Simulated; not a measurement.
# Yb4Ge4, PBE: a self-consistent calculation at fixed positions

Program: an electronic-structure code (development build), plane waves with its own PAW datasets. The cell is disordered. It was generated, and needn't be a real material.

## Input

Lengths are in Å, energies in eV and positions fractional. Keys for the starting density, mixing and convergence are left out.

```yaml
crystal:
  lattice:
    - [5.934561, 0.306777, 0.596712]
    - [0.213775, 6.13628, 0.218617]
    - [0.423686, 0.004109, 5.561666]
  atoms:
    - { symbol: Yb, position: [0.402449, 0.335766, 0.880064] }
    - { symbol: Yb, position: [0.615687, 0.929312, 0.522291] }
    - { symbol: Yb, position: [0.139405, 0.042702, 0.305021] }
    - { symbol: Yb, position: [0.1036, 0.794312, 0.816945] }
    - { symbol: Ge, position: [0.659128, 0.688522, 0.067903] }
    - { symbol: Ge, position: [0.814431, 0.504345, 0.653627] }
    - { symbol: Ge, position: [0.000307, 0.495837, 0.223395] }
    - { symbol: Ge, position: [0.539058, 0.383806, 0.356216] }
kpoints:
  mp_grid: { grid: [3, 3, 4], shift: [0.0, 0.5, 0.5] }
magnetization:
  spin_polarized: false
scf:
  occupations: { method: fermi_dirac }
  lower_state_search: "off"
hamiltonian:
  pseudopotentials: { kind: paw }
  xc: pbe
basis:
  ecutwfc: 420
```

## Result

- Free energy: -72359.7957 eV per cell, -9044.9745 eV per atom (its zero depends on the PAW datasets)
- Energy extrapolated to zero smearing: -72359.6267 eV per cell
- Valence electrons: 152
- k-points at the start of the run: 18
- Spin: not polarised

Electrons near each atom are the smooth valence density's integral over a sphere (radii in Å: Yb 1.40, Ge 1.40). The spheres may overlap, only waves up to 11 Å⁻¹ are summed, and the values aren't ionic charges.

| Atom | Electrons |
|---|---|
| Yb 1 | 22.13 |
| Yb 2 | 22.10 |
| Yb 3 | 22.12 |
| Yb 4 | 22.14 |
| Ge 5 | 13.06 |
| Ge 6 | 13.07 |
| Ge 7 | 13.03 |
| Ge 8 | 12.95 |

Long-wave Fourier components of the smooth valence density, as its integral over the cell times exp(-iG·r), in electrons:

| h k l | d, Å | Re | Im |
|---|---|---|---|
| 0 1 0 | 6.118 | -4.41 | 9.00 |
| 1 0 0 | 5.859 | -4.20 | -2.31 |
| 0 0 1 | 5.490 | -5.35 | -0.06 |
| 1 1 0 | 4.421 | -9.32 | 4.11 |
| 1 0 1 | 4.403 | 5.54 | -26.6 |
| 0 1 1 | 4.135 | -36.1 | -3.62 |
| 1 -1 0 | 4.064 | 20.6 | -36.1 |
| 0 1 -1 | 4.039 | -8.91 | 9.63 |
| 1 1 1 | 3.721 | -21.6 | 17.7 |
| 1 0 -1 | 3.700 | 5.20 | -12.1 |
| 1 -1 1 | 3.442 | 27.7 | -23.0 |
| 1 1 -1 | 3.220 | 37.1 | 7.35 |
| 1 -1 -1 | 3.115 | 6.15 | -0.78 |
| 0 2 0 | 3.059 | 16.2 | 30.7 |

This state isn't known to be the ground state.
